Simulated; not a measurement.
# Si4Tb2Mn2, r2SCAN: a self-consistent calculation at fixed positions

Program: an electronic-structure code (development build), plane waves with its own PAW datasets. The cell is a known structure type with other elements put in, then strained and with its atoms displaced. It was generated, and needn't be a real material.

## Input

Lengths are in Å, energies in eV and positions fractional. Keys for the starting density, mixing and convergence are left out.

```yaml
crystal:
  lattice:
    - [4.130117, 0.000389, -0.000717]
    - [2.064231, -8.800164, -0.002532]
    - [0.000704, -0.001001, -4.051221]
  atoms:
    - { symbol: Si, position: [0.456706, 0.057242, 0.801752] }
    - { symbol: Si, position: [0.510296, 0.935373, 0.25723] }
    - { symbol: Tb, position: [0.038112, 0.804152, 0.719771] }
    - { symbol: Tb, position: [0.972597, 0.20288, 0.172954] }
    - { symbol: Si, position: [0.31086, 0.335446, 0.727983] }
    - { symbol: Si, position: [0.704215, 0.641494, 0.32216] }
    - { symbol: Mn, position: [0.701262, 0.4562, 0.72857] }
    - { symbol: Mn, position: [0.300704, 0.481307, 0.241225] }
kpoints:
  mp_grid: { grid: [5, 2, 5], shift: [0.0, 0.5, 0.0] }
magnetization:
  spin_polarized: false
scf:
  occupations: { method: methfessel_paxton, width: 0.1002 }
hamiltonian:
  pseudopotentials: { kind: paw }
  xc: r2scan
basis:
  ecutwfc: 500
```

## Result

- Free energy: -30267.3722 eV per cell, -3783.4215 eV per atom (its zero depends on the PAW datasets)
- Energy extrapolated to zero smearing: -30267.3727 eV per cell
- Valence electrons: 84
- k-points at the start of the run: 25
- Spin: not polarised

Electrons near each atom are the smooth valence density's integral over a sphere (radii in Å: Si 1.40, Tb 1.40, Mn 1.40). The spheres may overlap, only waves up to 11 Å⁻¹ are summed, and the values aren't ionic charges.

| Atom | Electrons |
|---|---|
| Si 1 | 3.77 |
| Si 2 | 3.63 |
| Tb 3 | 16.80 |
| Tb 4 | 16.93 |
| Si 5 | 3.89 |
| Si 6 | 3.42 |
| Mn 7 | 14.79 |
| Mn 8 | 14.62 |

Long-wave Fourier components of the smooth valence density, as its integral over the cell times exp(-iG·r), in electrons:

| h k l | d, Å | Re | Im |
|---|---|---|---|
| 0 1 0 | 8.800 | -14.5 | -5.98 |
| 0 2 0 | 4.400 | 1.14 | 10.5 |
| 0 0 1 | 4.051 | 2.35 | 1.39 |
| 1 0 0 | 4.021 | 14.7 | -1.23 |
| 1 1 0 | 4.021 | 16.8 | 0.42 |
| 0 1 1 | 3.681 | -14.8 | -7.24 |
| 0 1 -1 | 3.679 | 20.8 | -10.0 |
| 1 -1 0 | 3.377 | 8.35 | -1.62 |
| 1 2 0 | 3.377 | -25.7 | -2.63 |
| 0 2 1 | 2.981 | -19.2 | -6.87 |
| 0 2 -1 | 2.980 | 13.2 | -3.01 |
| 0 3 0 | 2.933 | -32.1 | -9.40 |
| 1 1 1 | 2.854 | -0.98 | 0.47 |
| 1 0 1 | 2.854 | -9.78 | 0.10 |

This state isn't known to be the ground state.
